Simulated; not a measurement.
# Ca2Ni2Ga4Sc2Cd6, r2SCAN +U: a self-consistent calculation at fixed positions

Program: an electronic-structure code (development build), plane waves with its own PAW datasets. The cell is a stack of two films. It was generated, and needn't be a real material.

## Input

Lengths are in Å, energies in eV and positions fractional. Keys for the starting density, mixing and convergence are left out.

```yaml
crystal:
  lattice:
    - [6.771058, 0.002108, -0.045447]
    - [-0.001652, -5.302505, -0.041394]
    - [-0.067604, 0.078546, 9.628348]
  atoms:
    - { symbol: Ca, position: [0.66991, 0.08119, 0.191232] }
    - { symbol: Ca, position: [0.161937, 0.856356, 0.236674] }
    - { symbol: Ni, position: [0.15449, 0.353234, 0.113256] }
    - { symbol: Ni, position: [0.66705, 0.564004, 0.303682] }
    - { symbol: Ga, position: [0.839364, 0.55461, 0.067925] }
    - { symbol: Ga, position: [0.348707, 0.357185, 0.35469] }
    - { symbol: Ga, position: [0.97881, 0.371539, 0.355075] }
    - { symbol: Ga, position: [0.465374, 0.563805, 0.065447] }
    - { symbol: Sc, position: [0.97376, 0.829598, 0.627523] }
    - { symbol: Sc, position: [0.468891, 0.312915, 0.789913] }
    - { symbol: Cd, position: [0.726696, 0.819428, 0.893243] }
    - { symbol: Cd, position: [0.990168, 0.320429, 0.805354] }
    - { symbol: Cd, position: [0.214702, 0.821392, 0.873332] }
    - { symbol: Cd, position: [0.718368, 0.308574, 0.553375] }
    - { symbol: Cd, position: [0.469425, 0.841075, 0.649871] }
    - { symbol: Cd, position: [0.213313, 0.317544, 0.560365] }
kpoints:
  mp_grid: { grid: [3, 4, 2], shift: [0.5, 0.5, 0.5] }
magnetization:
  spin_polarized: false
scf:
  occupations: { method: fermi_dirac }
  lower_state_search: "off"
hamiltonian:
  pseudopotentials: { kind: paw }
  xc: r2scan
  hubbard:
    projectors: all-electron-ortho-atomic
    sites: [{ species: Ni, l: d, u_eff: 1.24 }]
basis:
  ecutwfc: 500
```

## Result

- Free energy: -84384.0488 eV per cell, -5274.0031 eV per atom (its zero depends on the PAW datasets)
- Energy extrapolated to zero smearing: -84383.9059 eV per cell
- Valence electrons: 250
- k-points at the start of the run: 12
- Spin: not polarised

Electrons near each atom are the smooth valence density's integral over a sphere (radii in Å: Ca 1.40, Ni 1.38, Ga 1.40, Sc 1.40, Cd 1.40). The spheres may overlap, only waves up to 11 Å⁻¹ are summed, and the values aren't ionic charges.

| Atom | Electrons |
|---|---|
| Ca 1 | 8.47 |
| Ca 2 | 8.45 |
| Ni 3 | 17.54 |
| Ni 4 | 17.62 |
| Ga 5 | 12.31 |
| Ga 6 | 12.38 |
| Ga 7 | 12.27 |
| Ga 8 | 12.16 |
| Sc 9 | 9.31 |
| Sc 10 | 9.44 |
| Cd 11 | 18.91 |
| Cd 12 | 18.77 |
| Cd 13 | 18.76 |
| Cd 14 | 18.82 |
| Cd 15 | 18.78 |
| Cd 16 | 19.13 |

Eigenvalues of the Hubbard occupation matrices (for one spin):

- Ni 3 3d: 0.85 0.89 0.93 0.93 0.94
- Ni 4 3d: 0.85 0.88 0.93 0.93 0.94

Long-wave Fourier components of the smooth valence density, as its integral over the cell times exp(-iG·r), in electrons:

| h k l | d, Å | Re | Im |
|---|---|---|---|
| 0 0 1 | 9.627 | 2.30 | 14.1 |
| 1 0 0 | 6.771 | 3.34 | -1.91 |
| 1 0 -1 | 5.574 | 3.51 | -0.81 |
| 1 0 1 | 5.503 | 14.8 | 1.55 |
| 0 1 0 | 5.302 | -45.1 | -15.4 |
| 0 0 2 | 4.813 | -11.0 | -5.74 |
| 0 1 -1 | 4.676 | 15.9 | 1.07 |
| 0 1 1 | 4.613 | -12.4 | 70.3 |
| 1 -1 0 | 4.176 | 7.99 | 18.3 |
| 1 1 0 | 4.173 | -21.1 | -28.5 |
| 1 0 -2 | 3.949 | 8.52 | -8.68 |
| 1 0 2 | 3.898 | -7.80 | 11.4 |
| 1 1 -1 | 3.858 | -7.49 | -1.32 |
| 1 -1 1 | 3.837 | -3.29 | -13.5 |

This state isn't known to be the ground state.
